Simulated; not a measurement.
# As2Li2Dy2O, r2SCAN +U: a self-consistent calculation at fixed positions

Program: an electronic-structure code (development build), plane waves with its own PAW datasets. The cell is a known structure type with other elements put in, at an estimated volume. It was generated, and needn't be a real material.

## Input

Lengths are in Å, energies in eV and positions fractional. Keys for the starting density, mixing and convergence are left out.

```yaml
crystal:
  lattice:
    - [0.0, 4.08644656, 0.0]
    - [4.08644656, 0.0, 0.0]
    - [2.04322278, 2.04322278, -8.14707335]
  atoms:
    - { symbol: As, position: [0.12149, 0.12149, 0.75702] }
    - { symbol: As, position: [0.87851, 0.87851, 0.24298] }
    - { symbol: Li, position: [0.3188, 0.3188, 0.3624] }
    - { symbol: Li, position: [0.6812, 0.6812, 0.6376] }
    - { symbol: Dy, position: [0.5, 0.0, 0.0], spin: 5.0 }
    - { symbol: Dy, position: [0.0, 0.5, 0.0], spin: -5.0 }
    - { symbol: O, position: [0.5, 0.5, 0.0] }
kpoints:
  mp_grid: { grid: [5, 5, 3], shift: [0.0, 0.0, 0.5] }
magnetization:
  spin_polarized: true
scf:
  occupations: { method: gaussian, width: 0.031 }
hamiltonian:
  pseudopotentials: { kind: paw }
  xc: r2scan
  hubbard:
    projectors: all-electron-ortho-atomic
    sites: [{ species: Dy, l: f, u_eff: 5.55 }]
basis:
  ecutwfc: 500
```

## Result

- Free energy: -31949.3582 eV per cell, -4564.1940 eV per atom (its zero depends on the PAW datasets)
- Energy extrapolated to zero smearing: -31949.3579 eV per cell
- Valence electrons: 82
- k-points at the start of the run: 38
- Spin: collinear
- Total spin moment of the cell: about 0.0 μB

Electrons near each atom are the smooth valence density's integral over a sphere (radii in Å: As 1.40, Li 1.40, Dy 1.40, O 0.95). The spheres may overlap, only waves up to 11 Å⁻¹ are summed, and the values aren't ionic charges. The spin moments are the program's own, from other spheres that don't overlap.

| Atom | Electrons | Spin moment, μB |
|---|---|---|
| As 1 | 14.25 | 0.00 |
| As 2 | 14.25 | 0.00 |
| Li 3 | 2.35 | 0.00 |
| Li 4 | 2.35 | 0.00 |
| Dy 5 | 18.38 | 4.87 |
| Dy 6 | 18.38 | -4.87 |
| O 7 | 6.03 | 0.00 |

Long-wave Fourier components of the smooth valence density, as its integral over the cell times exp(-iG·r), in electrons:

| h k l | d, Å | Re | Im |
|---|---|---|---|
| 0 0 1 | 8.147 | 40.5 | 0.00 |
| 0 0 2 | 4.074 | 10.6 | 0.00 |
| 0 1 0 | 3.964 | 10.3 | 0.00 |
| 0 1 1 | 3.964 | 10.3 | 0.00 |
| 1 0 0 | 3.964 | 10.3 | 0.00 |
| 1 0 1 | 3.964 | 10.3 | 0.00 |
| 0 1 2 | 3.265 | -15.2 | 0.00 |
| 0 1 -1 | 3.265 | -15.2 | 0.00 |
| 1 0 2 | 3.265 | -15.2 | 0.00 |
| 1 0 -1 | 3.265 | -15.2 | 0.00 |
| 1 1 1 | 2.890 | 3.22 | 0.00 |
| 1 -1 0 | 2.890 | 3.22 | 0.00 |
| 1 1 0 | 2.723 | -20.3 | 0.00 |
| 1 1 2 | 2.723 | -20.3 | 0.00 |

This state isn't known to be the ground state. An open f shell has many self-consistent states, and a run often ends in a higher one.
